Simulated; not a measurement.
# Fe9Gd3, r2SCAN: a self-consistent calculation at fixed positions

Program: an electronic-structure code (development build), plane waves with its own PAW datasets. The cell matches entry 2310315 of the Crystallography Open Database, at 1.036 times its volume per atom.

## Input

Lengths are in Å, energies in eV and positions fractional. Keys for the starting density, mixing and convergence are left out.

```yaml
crystal:
  lattice:
    - [5.208873, 0.0, 0.0]
    - [-2.604437, 1.503673, 8.303711]
    - [2.604437, -4.511018, 0.0]
  atoms:
    - { symbol: Fe, position: [0.595, 0.246, 0.595] }
    - { symbol: Fe, position: [0.595, 0.246, 0.056] }
    - { symbol: Fe, position: [0.056, 0.246, 0.595] }
    - { symbol: Fe, position: [0.405, 0.754, 0.405] }
    - { symbol: Fe, position: [0.944, 0.754, 0.405] }
    - { symbol: Fe, position: [0.405, 0.754, 0.944] }
    - { symbol: Fe, position: [0.334, 0.002, 0.334] }
    - { symbol: Fe, position: [0.666, 0.998, 0.666] }
    - { symbol: Gd, position: [0.0, 0.0, 0.0] }
    - { symbol: Fe, position: [0.5, 0.5, 0.5] }
    - { symbol: Gd, position: [0.142, 0.426, 0.142] }
    - { symbol: Gd, position: [0.858, 0.574, 0.858] }
kpoints:
  mp_grid: { grid: [4, 2, 4], shift: [0.5, 0.5, 0.5] }
magnetization:
  spin_polarized: false
scf:
  occupations: { method: fermi_dirac }
hamiltonian:
  pseudopotentials: { kind: paw }
  xc: r2scan
basis:
  ecutwfc: 500
```

## Result

- Free energy: -68377.3298 eV per cell, -5698.1108 eV per atom (its zero depends on the PAW datasets)
- Energy extrapolated to zero smearing: -68376.7205 eV per cell
- Valence electrons: 198
- k-points at the start of the run: 16 (the crystal's symmetry wasn't imposed)
- Spin: not polarised

Electrons near each atom are the smooth valence density's integral over a sphere (radii in Å: Fe 1.40, Gd 1.40). The spheres may overlap, only waves up to 11 Å⁻¹ are summed, and the values aren't ionic charges.

| Atom | Electrons |
|---|---|
| Fe 1 | 15.74 |
| Fe 2 | 15.74 |
| Fe 3 | 15.74 |
| Fe 4 | 15.74 |
| Fe 5 | 15.74 |
| Fe 6 | 15.74 |
| Fe 7 | 15.67 |
| Fe 8 | 15.67 |
| Gd 9 | 15.82 |
| Fe 10 | 15.60 |
| Gd 11 | 15.97 |
| Gd 12 | 15.97 |

Long-wave Fourier components of the smooth valence density, as its integral over the cell times exp(-iG·r), in electrons:

| h k l | d, Å | Re | Im |
|---|---|---|---|
| 0 1 0 | 8.304 | 4.49 | 0.00 |
| 0 0 1 | 4.439 | -15.9 | 0.00 |
| 1 -1 1 | 4.439 | -15.9 | 0.00 |
| 1 0 0 | 4.439 | -15.9 | 0.00 |
| 0 1 -1 | 4.241 | -13.5 | 0.00 |
| 1 0 1 | 4.241 | -13.5 | 0.00 |
| 1 -1 0 | 4.241 | -13.5 | 0.00 |
| 0 2 0 | 4.152 | -10.8 | 0.00 |
| 0 1 1 | 3.653 | 8.95 | 0.00 |
| 1 -2 1 | 3.653 | 8.96 | 0.00 |
| 1 1 0 | 3.653 | 8.96 | 0.00 |
| 0 2 -1 | 3.344 | -1.71 | 0.00 |
| 1 1 1 | 3.344 | -1.70 | 0.00 |
| 1 -2 0 | 3.344 | -1.71 | 0.00 |

This state isn't known to be the ground state.
